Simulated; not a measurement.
# Se2HK, r2SCAN with spin-orbit coupling: a self-consistent calculation at fixed positions

Program: an electronic-structure code (development build), plane waves with its own PAW datasets. The cell is a known structure type with other elements put in, at an estimated volume. It was generated, and needn't be a real material.

## Input

Lengths are in Å, energies in eV and positions fractional. Keys for the starting density, mixing and convergence are left out.

```yaml
crystal:
  lattice:
    - [4.066802, 0.0, 0.0]
    - [-2.033401, 3.521959, 0.0]
    - [-2.033401, 1.173986, 6.969821]
  atoms:
    - { symbol: Se, position: [0.23718, 0.76282, 0.71154] }
    - { symbol: Se, position: [0.76282, 0.23718, 0.28846] }
    - { symbol: H, position: [0.5, 0.5, 0.5] }
    - { symbol: K, position: [0.0, 0.0, 0.0] }
kpoints:
  mp_grid: { grid: [5, 5, 3], shift: [0.0, 0.0, 0.5] }
magnetization:
  noncollinear: true
  spin_orbit: true
scf:
  occupations: { method: fermi_dirac }
hamiltonian:
  pseudopotentials: { kind: paw_fr }
  xc: r2scan
basis:
  ecutwfc: 500
```

## Result

- Free energy: -12504.8718 eV per cell, -3126.2179 eV per atom (its zero depends on the PAW datasets)
- Energy extrapolated to zero smearing: -12504.7720 eV per cell
- Valence electrons: 42
- k-points at the start of the run: 24
- Spin: spinor wavefunctions, with every site's spin moment under 0.01 μB

Electrons near each atom are the smooth valence density's integral over a sphere (radii in Å: Se 1.40, H 0.66, K 1.40). The spheres may overlap, only waves up to 11 Å⁻¹ are summed, and the values aren't ionic charges.

| Atom | Electrons |
|---|---|
| Se 1 | 14.67 |
| Se 2 | 14.67 |
| H 3 | 0.35 |
| K 4 | 7.93 |

Long-wave Fourier components of the smooth valence density, as its integral over the cell times exp(-iG·r), in electrons:

| h k l | d, Å | Re | Im |
|---|---|---|---|
| 0 0 1 | 6.970 | -0.18 | 0.00 |
| 0 0 2 | 3.485 | -14.7 | 0.00 |
| 1 0 0 | 3.473 | 6.98 | 0.00 |
| 1 -1 -1 | 3.473 | 6.98 | 0.00 |
| 0 1 0 | 3.473 | 6.98 | 0.00 |
| 1 0 -1 | 3.338 | -16.8 | 0.00 |
| 0 1 1 | 3.338 | -16.8 | 0.00 |
| 1 -1 0 | 3.338 | -16.8 | 0.00 |
| 1 0 1 | 2.921 | 25.6 | 0.00 |
| 1 -1 -2 | 2.921 | 25.6 | 0.00 |
| 0 1 -1 | 2.921 | 25.6 | 0.00 |
| 0 1 2 | 2.694 | 11.9 | 0.00 |
| 1 0 -2 | 2.694 | 11.9 | 0.00 |
| 1 -1 1 | 2.694 | 11.9 | 0.00 |

A later search on this cell and these settings reached a state 47 meV per atom lower, so the state above isn't the ground state.
